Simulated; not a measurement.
# Si2SrV2, a composed functional: a self-consistent calculation at fixed positions

Program: an electronic-structure code (development build), plane waves with its own PAW datasets. The cell is a known structure type with other elements put in, at an estimated volume. It was generated, and needn't be a real material.

## Input

Lengths are in Å, energies in eV and positions fractional. Keys for the starting density, mixing and convergence are left out.

```yaml
crystal:
  lattice:
    - [0.0, 4.318573, 0.0]
    - [4.318573, 0.0, 0.0]
    - [2.159287, 2.159287, -4.947823]
  atoms:
    - { symbol: Si, position: [0.375, 0.375, 0.25] }
    - { symbol: Si, position: [0.625, 0.625, 0.75] }
    - { symbol: Sr, position: [0.0, 0.0, 0.0] }
    - { symbol: V, position: [0.75, 0.25, 0.5], spin: 2.0 }
    - { symbol: V, position: [0.25, 0.75, 0.5], spin: -2.0 }
kpoints:
  mp_grid: { grid: [5, 5, 4], shift: [0, 0, 0] }
magnetization:
  spin_polarized: true
scf:
  occupations: { method: fermi_dirac }
hamiltonian:
  pseudopotentials: { kind: paw }
  xc: { exchange: pbesol, correlation: pbesol, exx: { coeff: 0.132 } }
basis:
  ecutwfc: 420
```

## Result

- Free energy: -10527.5618 eV per cell, -2105.5124 eV per atom (its zero depends on the PAW datasets)
- Energy extrapolated to zero smearing: -10527.5281 eV per cell
- Valence electrons: 44
- k-points at the start of the run: 33
- Spin: collinear
- Total spin moment of the cell: about 0.0 μB

Electrons near each atom are the smooth valence density's integral over a sphere (radii in Å: Si 1.40, Sr 1.40, V 1.40). The spheres may overlap, only waves up to 11 Å⁻¹ are summed, and the values aren't ionic charges. The spin moments are the program's own, from other spheres that don't overlap.

| Atom | Electrons | Spin moment, μB |
|---|---|---|
| Si 1 | 3.64 | 0.00 |
| Si 2 | 3.64 | 0.00 |
| Sr 3 | 8.14 | 0.00 |
| V 4 | 12.22 | 1.42 |
| V 5 | 12.22 | -1.42 |

Long-wave Fourier components of the smooth valence density, as its integral over the cell times exp(-iG·r), in electrons:

| h k l | d, Å | Re | Im |
|---|---|---|---|
| 0 0 1 | 4.948 | -14.6 | 0.00 |
| 0 1 0 | 3.958 | 3.33 | 0.00 |
| 0 1 1 | 3.958 | 3.34 | 0.00 |
| 1 0 0 | 3.958 | 3.33 | 0.00 |
| 1 0 1 | 3.958 | 3.34 | 0.00 |
| 1 1 1 | 3.054 | -9.73 | 0.00 |
| 1 -1 0 | 3.054 | -9.73 | 0.00 |
| 0 1 -1 | 2.621 | 4.90 | 0.00 |
| 1 0 -1 | 2.621 | 4.90 | 0.00 |
| 0 1 2 | 2.621 | 4.90 | 0.00 |
| 1 0 2 | 2.621 | 4.90 | 0.00 |
| 1 -1 1 | 2.599 | 18.6 | 0.00 |
| 1 -1 -1 | 2.599 | 18.6 | 0.00 |
| 1 1 0 | 2.599 | 18.6 | 0.00 |

This state isn't known to be the ground state.
